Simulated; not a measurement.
# Be3Te3, PBEsol: a self-consistent calculation at fixed positions

Program: an electronic-structure code (development build), plane waves with its own PAW datasets. The cell is a slab in vacuum. It was generated, and needn't be a real material.

## Input

Lengths are in Å, energies in eV and positions fractional. Keys for the starting density, mixing and convergence are left out.

```yaml
crystal:
  lattice:
    - [3.910411, 0.0, 0.0]
    - [1.926917, 3.385063, 0.0]
    - [0.0, 0.0, 24.28845145]
  atoms:
    - { symbol: Be, position: [0.12653, 0.101207, 0.34996056] }
    - { symbol: Be, position: [0.44309, 0.464819, 0.49111915] }
    - { symbol: Be, position: [0.823293, 0.775021, 0.61971325] }
    - { symbol: Te, position: [0.447009, 0.47437, 0.38242177] }
    - { symbol: Te, position: [0.803797, 0.782049, 0.514365] }
    - { symbol: Te, position: [0.10864, 0.111785, 0.65003944] }
kpoints:
  mp_grid: { grid: [5, 5, 1], shift: [0.5, 0.5, 0.0] }
magnetization:
  spin_polarized: false
scf:
  occupations: { method: methfessel_paxton, width: 0.0101 }
  lower_state_search: "off"
hamiltonian:
  pseudopotentials: { kind: paw }
  xc: pbesol
efield:
  axis: 3
  dipole_correction: true
  amplitude: -0.258
basis:
  ecutwfc: 420
```

## Result

- Free energy: -20975.7291 eV per cell, -3495.9548 eV per atom (its zero depends on the PAW datasets)
- Energy extrapolated to zero smearing: -20975.7290 eV per cell
- Valence electrons: 54
- k-points at the start of the run: 13
- Spin: not polarised

Electrons near each atom are the smooth valence density's integral over a sphere (radii in Å: Be 1.31, Te 1.40). The spheres may overlap, only waves up to 11 Å⁻¹ are summed, and the values aren't ionic charges.

| Atom | Electrons |
|---|---|
| Be 1 | 1.79 |
| Be 2 | 2.07 |
| Be 3 | 2.01 |
| Te 4 | 14.27 |
| Te 5 | 14.34 |
| Te 6 | 14.26 |

Long-wave Fourier components of the smooth valence density, as its integral over the cell times exp(-iG·r), in electrons:

| h k l | d, Å | Re | Im |
|---|---|---|---|
| 0 0 1 | 24.288 | -41.3 | 3.30 |
| 0 0 2 | 12.144 | 13.2 | -2.01 |
| 0 0 3 | 8.096 | 9.66 | -2.80 |
| 0 0 4 | 6.072 | -13.0 | 5.12 |
| 0 0 5 | 4.858 | -0.74 | -0.34 |
| 0 0 6 | 4.048 | 17.7 | -9.64 |
| 0 0 7 | 3.470 | -25.2 | 17.7 |
| 1 0 0 | 3.398 | 1.82 | -0.23 |
| 0 1 0 | 3.385 | -0.28 | 1.97 |
| 1 1 0 | 3.374 | 2.26 | 0.20 |
| 1 0 1 | 3.366 | 0.55 | 10.0 |
| 1 0 -1 | 3.366 | -2.11 | -16.6 |
| 0 1 1 | 3.353 | 3.73 | 8.09 |
| 0 1 -1 | 3.353 | -1.51 | -18.2 |

This state isn't known to be the ground state.
